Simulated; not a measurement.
# Co4U2, PBE: a self-consistent calculation at fixed positions

Program: an electronic-structure code (development build), plane waves with its own PAW datasets. The cell matches entry 1525004 of the Crystallography Open Database, at 1.045 times its volume per atom.

## Input

Lengths are in Å, energies in eV and positions fractional. Keys for the starting density, mixing and convergence are left out.

```yaml
crystal:
  lattice:
    - [0.0, 3.540787, 3.540787]
    - [3.540787, 0.0, 3.540787]
    - [3.540787, 3.540787, 0.0]
  atoms:
    - { symbol: Co, position: [0.625, 0.625, 0.625] }
    - { symbol: Co, position: [0.125, 0.625, 0.625] }
    - { symbol: Co, position: [0.625, 0.625, 0.125] }
    - { symbol: Co, position: [0.625, 0.125, 0.625] }
    - { symbol: U, position: [0.0, 0.0, 0.0] }
    - { symbol: U, position: [0.25, 0.25, 0.25] }
kpoints:
  mp_grid: { grid: [5, 5, 5], shift: [0.0, 0.0, 0.0] }
magnetization:
  spin_polarized: false
scf:
  occupations: { method: methfessel_paxton, width: 0.0451 }
  lower_state_search: "off"
hamiltonian:
  pseudopotentials: { kind: paw }
  xc: pbe
basis:
  ecutwfc: 420
```

## Result

- Free energy: -48686.8290 eV per cell, -8114.4715 eV per atom (its zero depends on the PAW datasets)
- Energy extrapolated to zero smearing: -48686.8294 eV per cell
- Valence electrons: 96
- k-points at the start of the run: 10
- Spin: not polarised

Electrons near each atom are the smooth valence density's integral over a sphere (radii in Å: Co 1.39, U 1.40). The spheres may overlap, only waves up to 11 Å⁻¹ are summed, and the values aren't ionic charges.

| Atom | Electrons |
|---|---|
| Co 1 | 16.99 |
| Co 2 | 16.99 |
| Co 3 | 16.99 |
| Co 4 | 16.99 |
| U 5 | 11.01 |
| U 6 | 11.01 |

Long-wave Fourier components of the smooth valence density, as the integral over the cell of the density times exp(-iG·r), in electrons:

| h k l | d, Å | Re | Im |
|---|---|---|---|
| 0 0 1 | 4.088 | -12.0 | 12.0 |
| 0 1 0 | 4.088 | -12.0 | 12.0 |
| 1 0 0 | 4.088 | -12.0 | 12.0 |
| 1 1 1 | 4.088 | -12.0 | -12.0 |
| 0 1 -1 | 2.504 | 7.45 | 0.00 |
| 1 0 -1 | 2.504 | 7.45 | 0.00 |
| 1 1 2 | 2.504 | 7.45 | 0.00 |
| 1 2 1 | 2.504 | 7.45 | 0.00 |
| 1 -1 0 | 2.504 | 7.45 | 0.00 |
| 2 1 1 | 2.504 | 7.45 | 0.00 |
| 0 1 2 | 2.135 | 16.7 | 16.7 |
| 0 2 1 | 2.135 | 16.7 | 16.7 |
| 1 0 2 | 2.135 | 16.7 | 16.7 |
| 1 1 -1 | 2.135 | 16.7 | -16.7 |

This state isn't known to be the ground state. Spin polarisation was switched off, and a magnetic state may lie much lower.
